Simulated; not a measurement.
# SCNH5, PBE: a self-consistent calculation at fixed positions

Program: an electronic-structure code (development build), plane waves with its own PAW datasets. The system is an isolated atom, molecule or cluster in a periodic box.

## Input

Lengths are in Å, energies in eV and positions fractional. Keys for the starting density, mixing and convergence are left out.

```yaml
crystal:
  lattice:
    - [13.577352, 0.0, 0.0]
    - [0.0, 12.050571, 0.0]
    - [0.0, 0.0, 13.722031]
  atoms:
    - { symbol: S, position: [0.448145824, 0.538684909, 0.475042061] }
    - { symbol: C, position: [0.574439112, 0.494595626, 0.451463266] }
    - { symbol: "N", position: [0.448956499, 0.523057347, 0.601485489] }
    - { symbol: H, position: [0.619968612, 0.571819459, 0.462325228] }
    - { symbol: H, position: [0.581389936, 0.467997543, 0.376024499] }
    - { symbol: H, position: [0.59961951, 0.428180541, 0.495477465] }
    - { symbol: H, position: [0.380031388, 0.516555955, 0.623975501] }
    - { symbol: H, position: [0.487400909, 0.447641212, 0.615253301] }
kpoints:
  mp_grid: { grid: [1, 1, 1], shift: [0.0, 0.0, 0.0] }
magnetization:
  spin_polarized: false
scf:
  occupations: { method: fermi_dirac }
  lower_state_search: "off"
hamiltonian:
  pseudopotentials: { kind: paw }
  xc: pbe
basis:
  ecutwfc: 420
```

## Result

- Free energy: -1616.5522 eV per cell, -202.0690 eV per atom (its zero depends on the PAW datasets)
- Energy extrapolated to zero smearing: -1616.5522 eV per cell
- Valence electrons: 20
- k-points at the start of the run: 1
- Spin: not polarised

Electrons near each atom are the smooth valence density's integral over a sphere (radii in Å: S 1.32, C 1.06, N 1.02, H 0.66). The spheres may overlap, only waves up to 11 Å⁻¹ are summed, and the values aren't ionic charges.

| Atom | Electrons |
|---|---|
| S 1 | 5.74 |
| C 2 | 4.49 |
| N 3 | 5.33 |
| H 4 | 0.83 |
| H 5 | 0.87 |
| H 6 | 0.91 |
| H 7 | 1.01 |
| H 8 | 0.88 |

Long-wave Fourier components of the smooth valence density, as its integral over the cell times exp(-iG·r), in electrons:

| h k l | d, Å | Re | Im |
|---|---|---|---|
| 0 0 1 | 13.722 | -17.4 | 1.20 |
| 1 0 0 | 13.577 | -17.7 | -0.73 |
| 0 1 0 | 12.051 | -18.7 | 1.68 |
| 1 0 1 | 9.651 | 17.4 | -0.84 |
| 1 0 -1 | 9.651 | 13.3 | 1.63 |
| 0 1 1 | 9.055 | 16.0 | -2.71 |
| 0 1 -1 | 9.055 | 16.5 | -0.32 |
| 1 1 0 | 9.013 | 17.3 | -0.81 |
| 1 -1 0 | 9.013 | 15.8 | 2.20 |
| 1 1 1 | 7.533 | -16.8 | 2.27 |
| 1 1 -1 | 7.533 | -13.3 | -0.31 |
| 1 -1 1 | 7.533 | -15.9 | -0.59 |
| 1 -1 -1 | 7.533 | -11.5 | -2.89 |
| 0 0 2 | 6.861 | 11.1 | -1.10 |

This state isn't known to be the ground state.
